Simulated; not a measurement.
# Sb2Pb2Na2, PBE: a self-consistent calculation at fixed positions

Program: an electronic-structure code (development build), plane waves with its own PAW datasets. The cell is a known structure type with other elements put in, at an estimated volume. It was generated, and needn't be a real material.

## Input

Lengths are in Å, energies in eV and positions fractional. Keys for the starting density, mixing and convergence are left out.

```yaml
crystal:
  lattice:
    - [4.623026, 0.0, 0.0]
    - [-2.311513, 4.003659, 0.0]
    - [0.0, 0.0, 10.397346]
  atoms:
    - { symbol: Sb, position: [0.3333, 0.6667, 0.25] }
    - { symbol: Sb, position: [0.6666, 0.3333, 0.75] }
    - { symbol: Pb, position: [0.3333, 0.6667, 0.75] }
    - { symbol: Pb, position: [0.6666, 0.3333, 0.25] }
    - { symbol: Na, position: [0.0, 0.0, 0.0] }
    - { symbol: Na, position: [0.0, 0.0, 0.5] }
kpoints:
  mp_grid: { grid: [5, 5, 2], shift: [0.0, 0.0, 0.0] }
magnetization:
  spin_polarized: false
scf:
  occupations: { method: fermi_dirac }
  lower_state_search: "off"
hamiltonian:
  pseudopotentials: { kind: paw }
  xc: pbe
basis:
  ecutwfc: 420
```

## Result

- Free energy: -39752.3258 eV per cell, -6625.3876 eV per atom (its zero depends on the PAW datasets)
- Energy extrapolated to zero smearing: -39752.2840 eV per cell
- Valence electrons: 76
- k-points at the start of the run: 18
- Spin: not polarised

Electrons near each atom are the smooth valence density's integral over a sphere (radii in Å: Sb 1.40, Pb 1.40, Na 1.40). The spheres may overlap, only waves up to 11 Å⁻¹ are summed, and the values aren't ionic charges.

| Atom | Electrons |
|---|---|
| Sb 1 | 13.28 |
| Sb 2 | 13.28 |
| Pb 3 | 12.29 |
| Pb 4 | 12.29 |
| Na 5 | 8.16 |
| Na 6 | 8.16 |

Long-wave Fourier components of the smooth valence density, as its integral over the cell times exp(-iG·r), in electrons:

| h k l | d, Å | Re | Im |
|---|---|---|---|
| 0 0 2 | 5.199 | -30.9 | 0.00 |
| 0 1 0 | 4.004 | -5.92 | 0.00 |
| 1 0 0 | 4.004 | -5.93 | -0.01 |
| 1 -1 0 | 4.004 | -5.93 | -0.01 |
| 0 1 1 | 3.736 | 2.26 | 0.00 |
| 0 1 -1 | 3.736 | -2.26 | 0.00 |
| 1 0 1 | 3.736 | -2.26 | 0.00 |
| 1 0 -1 | 3.736 | 2.26 | 0.00 |
| 1 -1 1 | 3.736 | 2.26 | 0.00 |
| 1 -1 -1 | 3.736 | -2.26 | 0.00 |
| 0 1 2 | 3.172 | 30.7 | 0.00 |
| 0 1 -2 | 3.172 | 30.7 | 0.00 |
| 1 0 2 | 3.172 | 30.7 | 0.01 |
| 1 0 -2 | 3.172 | 30.7 | 0.01 |

This state isn't known to be the ground state.
